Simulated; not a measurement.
# F8Ag2Na2, PBE: a self-consistent calculation at fixed positions

Program: an electronic-structure code (development build), plane waves with its own PAW datasets. The cell is disordered. It was generated, and needn't be a real material.

## Input

Lengths are in Å, energies in eV and positions fractional. Keys for the starting density, mixing and convergence are left out.

```yaml
crystal:
  lattice:
    - [4.798963, -0.902559, 0.188973]
    - [0.271743, 6.809457, -0.338703]
    - [0.667308, -0.165413, 5.335177]
  atoms:
    - { symbol: F, position: [0.389738, 0.5135, 0.164547] }
    - { symbol: F, position: [0.147721, 0.674499, 0.038753] }
    - { symbol: F, position: [0.370475, 0.870995, 0.859081] }
    - { symbol: F, position: [0.11469, 0.934012, 0.128868] }
    - { symbol: F, position: [0.523473, 0.645558, 0.875649] }
    - { symbol: F, position: [0.703376, 0.339098, 0.643935] }
    - { symbol: F, position: [0.384842, 0.382977, 0.857552] }
    - { symbol: F, position: [0.47286, 0.13188, 0.794302] }
    - { symbol: Ag, position: [0.823876, 0.364002, 0.070404] }
    - { symbol: Ag, position: [0.993265, 0.664205, 0.626911] }
    - { symbol: Na, position: [0.591673, 0.862751, 0.329942] }
    - { symbol: Na, position: [0.184072, 0.226301, 0.460098] }
kpoints:
  mp_grid: { grid: [4, 3, 4], shift: [0.0, 0.5, 0.0] }
magnetization:
  spin_polarized: false
scf:
  occupations: { method: fermi_dirac }
  lower_state_search: "off"
hamiltonian:
  pseudopotentials: { kind: paw }
  xc: pbe
basis:
  ecutwfc: 420
```

## Result

- Free energy: -24600.3538 eV per cell, -2050.0295 eV per atom (its zero depends on the PAW datasets)
- Energy extrapolated to zero smearing: -24600.2150 eV per cell
- Valence electrons: 112
- k-points at the start of the run: 26
- Spin: not polarised

Electrons near each atom are the smooth valence density's integral over a sphere (radii in Å: F 0.96, Ag 1.40, Na 1.40). The spheres may overlap, only waves up to 11 Å⁻¹ are summed, and the values aren't ionic charges.

| Atom | Electrons |
|---|---|
| F 1 | 6.63 |
| F 2 | 6.60 |
| F 3 | 6.54 |
| F 4 | 6.61 |
| F 5 | 6.58 |
| F 6 | 6.64 |
| F 7 | 6.58 |
| F 8 | 6.54 |
| Ag 9 | 17.74 |
| Ag 10 | 17.76 |
| Na 11 | 8.12 |
| Na 12 | 8.17 |

Long-wave Fourier components of the smooth valence density, as the integral over the cell of the density times exp(-iG·r), in electrons:

| h k l | d, Å | Re | Im |
|---|---|---|---|
| 0 1 0 | 6.740 | -20.8 | 4.17 |
| 0 0 1 | 5.298 | 16.6 | 9.88 |
| 1 0 0 | 4.774 | 0.00 | -4.15 |
| 0 1 -1 | 4.274 | -5.76 | 3.39 |
| 1 -1 0 | 4.175 | -17.6 | -15.8 |
| 0 1 1 | 4.064 | -10.9 | -7.25 |
| 1 0 1 | 3.860 | -8.23 | -7.81 |
| 1 1 0 | 3.666 | 2.72 | -3.37 |
| 1 -1 1 | 3.588 | 7.79 | -5.06 |
| 0 2 0 | 3.370 | -13.9 | 10.3 |
| 1 0 -1 | 3.298 | -10.8 | 3.64 |
| 1 1 1 | 3.154 | 12.8 | -16.6 |
| 1 -1 -1 | 3.038 | -27.4 | 8.24 |
| 1 -2 0 | 2.950 | 5.50 | 6.81 |

This state isn't known to be the ground state.
